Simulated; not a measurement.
# Os4S8Se, PBE: a self-consistent calculation at fixed positions

Program: an electronic-structure code (development build), plane waves with its own PAW datasets. The cell is a crystal's, with a point defect. It was generated, and needn't be a real material.

## Input

Lengths are in Å, energies in eV and positions fractional. Keys for the starting density, mixing and convergence are left out.

```yaml
crystal:
  lattice:
    - [5.945873, 0.117407, -0.072836]
    - [0.117407, 5.988414, 0.023408]
    - [-0.072836, 0.023408, 6.045715]
  atoms:
    - { symbol: Os, position: [0.02015, 0.004272, 0.998364] }
    - { symbol: Os, position: [0.486982, 0.002135, 0.502698] }
    - { symbol: Os, position: [0.491223, 0.500133, 0.994197] }
    - { symbol: Os, position: [0.006305, 0.506739, 0.494288] }
    - { symbol: S, position: [0.607072, 0.617922, 0.61986] }
    - { symbol: S, position: [0.870854, 0.376936, 0.115] }
    - { symbol: S, position: [0.118519, 0.885556, 0.363285] }
    - { symbol: S, position: [0.385116, 0.119112, 0.858364] }
    - { symbol: S, position: [0.378138, 0.372507, 0.37258] }
    - { symbol: S, position: [0.115395, 0.613804, 0.864029] }
    - { symbol: S, position: [0.877815, 0.112822, 0.631114] }
    - { symbol: S, position: [0.616413, 0.887733, 0.134611] }
    - { symbol: Se, position: [0.311357, 0.785955, 0.12101] }
kpoints:
  mp_grid: { grid: [3, 3, 3], shift: [0.5, 0.0, 0.5] }
magnetization:
  spin_polarized: false
scf:
  occupations: { method: fermi_dirac }
  lower_state_search: "off"
hamiltonian:
  pseudopotentials: { kind: paw }
  xc: pbe
basis:
  ecutwfc: 420
```

## Result

- Free energy: -58215.3226 eV per cell, -4478.1017 eV per atom (its zero depends on the PAW datasets)
- Energy extrapolated to zero smearing: -58215.2135 eV per cell
- Valence electrons: 128
- k-points at the start of the run: 14
- Spin: not polarised

Electrons near each atom are the smooth valence density's integral over a sphere (radii in Å: Os 1.40, S 1.32, Se 1.40). The spheres may overlap, only waves up to 11 Å⁻¹ are summed, and the values aren't ionic charges.

| Atom | Electrons |
|---|---|
| Os 1 | 15.11 |
| Os 2 | 14.91 |
| Os 3 | 15.18 |
| Os 4 | 14.69 |
| S 5 | 5.32 |
| S 6 | 5.35 |
| S 7 | 5.93 |
| S 8 | 5.50 |
| S 9 | 5.40 |
| S 10 | 5.60 |
| S 11 | 5.32 |
| S 12 | 5.84 |
| Se 13 | 17.13 |

Long-wave Fourier components of the smooth valence density, as its integral over the cell times exp(-iG·r), in electrons:

| h k l | d, Å | Re | Im |
|---|---|---|---|
| 0 0 1 | 6.044 | 9.93 | -9.05 |
| 0 1 0 | 5.985 | 3.65 | 13.3 |
| 1 0 0 | 5.941 | -5.86 | -17.2 |
| 1 1 0 | 4.302 | 10.5 | -8.12 |
| 1 0 -1 | 4.290 | 4.94 | -11.4 |
| 0 1 1 | 4.271 | 10.7 | 6.10 |
| 0 1 -1 | 4.235 | -6.95 | 10.2 |
| 1 0 1 | 4.186 | -10.9 | -6.27 |
| 1 -1 0 | 4.136 | -12.7 | 0.40 |
| 1 1 -1 | 3.524 | 44.4 | -0.20 |
| 1 1 1 | 3.486 | 34.4 | -12.4 |
| 1 -1 -1 | 3.450 | 21.9 | -6.53 |
| 1 -1 1 | 3.377 | 23.5 | 9.88 |
| 0 0 2 | 3.022 | 35.6 | -9.80 |

This state isn't known to be the ground state.
